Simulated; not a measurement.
# Ag2YCl6Hg, RPBE: a self-consistent calculation at fixed positions

Program: an electronic-structure code (development build), plane waves with its own PAW datasets. The cell is a known structure type with other elements put in, at an estimated volume. It was generated, and needn't be a real material.

## Input

Lengths are in Å, energies in eV and positions fractional. Keys for the starting density, mixing and convergence are left out.

```yaml
crystal:
  lattice:
    - [0.0, 5.02855, 5.02855]
    - [5.02855, 0.0, 5.02855]
    - [5.02855, 5.02855, 0.0]
  atoms:
    - { symbol: Ag, position: [0.25, 0.25, 0.25] }
    - { symbol: Ag, position: [0.75, 0.75, 0.75] }
    - { symbol: "Y", position: [0.0, 0.0, 0.0] }
    - { symbol: Cl, position: [0.7561, 0.2439, 0.2439] }
    - { symbol: Cl, position: [0.2439, 0.7561, 0.2439] }
    - { symbol: Cl, position: [0.2439, 0.7561, 0.7561] }
    - { symbol: Cl, position: [0.7561, 0.2439, 0.7561] }
    - { symbol: Cl, position: [0.2439, 0.2439, 0.7561] }
    - { symbol: Cl, position: [0.7561, 0.7561, 0.2439] }
    - { symbol: Hg, position: [0.5, 0.5, 0.5] }
kpoints:
  mp_grid: { grid: [3, 3, 3], shift: [0.0, 0.0, 0.0] }
magnetization:
  spin_polarized: false
scf:
  occupations: { method: gaussian, width: 0.0201 }
  lower_state_search: "off"
hamiltonian:
  pseudopotentials: { kind: paw }
  xc: rpbe
basis:
  ecutwfc: 420
```

## Result

- Free energy: -39387.0018 eV per cell, -3938.7002 eV per atom (its zero depends on the PAW datasets)
- Energy extrapolated to zero smearing: -39386.9999 eV per cell
- Valence electrons: 111
- k-points at the start of the run: 4
- Spin: not polarised

Electrons near each atom are the smooth valence density's integral over a sphere (radii in Å: Ag 1.40, Y 1.40, Cl 1.28, Hg 1.40). The spheres may overlap, only waves up to 11 Å⁻¹ are summed, and the values aren't ionic charges.

| Atom | Electrons |
|---|---|
| Ag 1 | 17.71 |
| Ag 2 | 17.71 |
| Y 3 | 9.22 |
| Cl 4 | 6.31 |
| Cl 5 | 6.31 |
| Cl 6 | 6.31 |
| Cl 7 | 6.31 |
| Cl 8 | 6.31 |
| Cl 9 | 6.31 |
| Hg 10 | 18.53 |

Long-wave Fourier components of the smooth valence density, as its integral over the cell times exp(-iG·r), in electrons:

| h k l | d, Å | Re | Im |
|---|---|---|---|
| 0 0 1 | 5.806 | -7.33 | 0.00 |
| 0 1 0 | 5.806 | -7.33 | 0.00 |
| 1 0 0 | 5.806 | -7.33 | 0.00 |
| 1 1 1 | 5.806 | -7.33 | 0.00 |
| 0 1 1 | 5.029 | 3.21 | 0.00 |
| 1 0 1 | 5.029 | 3.21 | 0.00 |
| 1 1 0 | 5.029 | 3.21 | 0.00 |
| 0 1 -1 | 3.556 | 39.7 | 0.00 |
| 1 0 -1 | 3.556 | 39.7 | 0.00 |
| 1 1 2 | 3.556 | 39.7 | 0.00 |
| 1 2 1 | 3.556 | 39.7 | 0.00 |
| 1 -1 0 | 3.556 | 39.7 | 0.00 |
| 2 1 1 | 3.556 | 39.7 | 0.00 |
| 0 1 2 | 3.032 | -7.56 | 0.00 |

This state isn't known to be the ground state.
